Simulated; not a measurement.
# Cu2Na2Se2, r2SCAN50: a self-consistent calculation at fixed positions

Program: an electronic-structure code (development build), plane waves with its own PAW datasets. The cell is a known structure type with other elements put in, then strained and with its atoms displaced. It was generated, and needn't be a real material.

## Input

Lengths are in Å, energies in eV and positions fractional. Keys for the starting density, mixing and convergence are left out.

```yaml
crystal:
  lattice:
    - [4.174738, -0.056904, -0.002376]
    - [-0.056904, 4.223436, -0.018671]
    - [-0.003857, -0.030308, 6.918482]
  atoms:
    - { symbol: Cu, position: [0.761537, 0.258897, 0.497145], spin: 1.0 }
    - { symbol: Cu, position: [0.225882, 0.709146, 0.504284], spin: 1.0 }
    - { symbol: Na, position: [0.242863, 0.242625, 0.176941] }
    - { symbol: Na, position: [0.734591, 0.745166, 0.846921] }
    - { symbol: Se, position: [0.228539, 0.227806, 0.722682] }
    - { symbol: Se, position: [0.776379, 0.759797, 0.302583] }
kpoints:
  mp_grid: { grid: [3, 3, 2], shift: [0, 0, 0] }
magnetization:
  spin_polarized: true
scf:
  occupations: { method: fermi_dirac }
hamiltonian:
  pseudopotentials: { kind: paw }
  xc: r2scan50
basis:
  ecutwfc: 500
```

## Result

The hybrid ran on the mesh above. Its free energy and density were then corrected to a 4×4×3 mesh, by adding the change that an r2SCAN run showed between the two meshes.

- Free energy: -27189.2806 eV per cell, -4531.5468 eV per atom (its zero depends on the PAW datasets)
- Valence electrons: 88
- k-points at the start of the run: 10
- Spin: collinear, with every site's spin moment under 0.01 μB

Electrons near each atom are the smooth valence density's integral over a sphere (radii in Å: Cu 1.40, Na 1.40, Se 1.40). The spheres may overlap, only waves up to 11 Å⁻¹ are summed, and the values aren't ionic charges.

| Atom | Electrons |
|---|---|
| Cu 1 | 18.53 |
| Cu 2 | 18.55 |
| Na 3 | 8.23 |
| Na 4 | 8.24 |
| Se 5 | 15.14 |
| Se 6 | 15.21 |

Long-wave Fourier components of the smooth valence density, as the integral over the cell of the density times exp(-iG·r), in electrons:

| h k l | d, Å | Re | Im |
|---|---|---|---|
| 0 0 1 | 6.918 | -34.9 | 0.14 |
| 0 1 0 | 4.222 | -2.38 | -0.42 |
| 1 0 0 | 4.174 | 7.22 | 0.05 |
| 0 1 -1 | 3.618 | -6.17 | -0.86 |
| 0 1 1 | 3.590 | 14.9 | -0.06 |
| 1 0 -1 | 3.576 | -16.4 | 0.03 |
| 1 0 1 | 3.572 | 7.04 | -2.17 |
| 0 0 2 | 3.459 | 3.58 | 4.08 |
| 1 -1 0 | 3.009 | 5.80 | 1.03 |
| 1 1 0 | 2.929 | -6.13 | 2.00 |
| 1 -1 1 | 2.765 | 28.4 | -1.30 |
| 1 -1 -1 | 2.754 | 31.0 | -0.95 |
| 1 1 -1 | 2.704 | -33.1 | -5.09 |
| 1 1 1 | 2.690 | -23.5 | -4.42 |

This state isn't known to be the ground state.
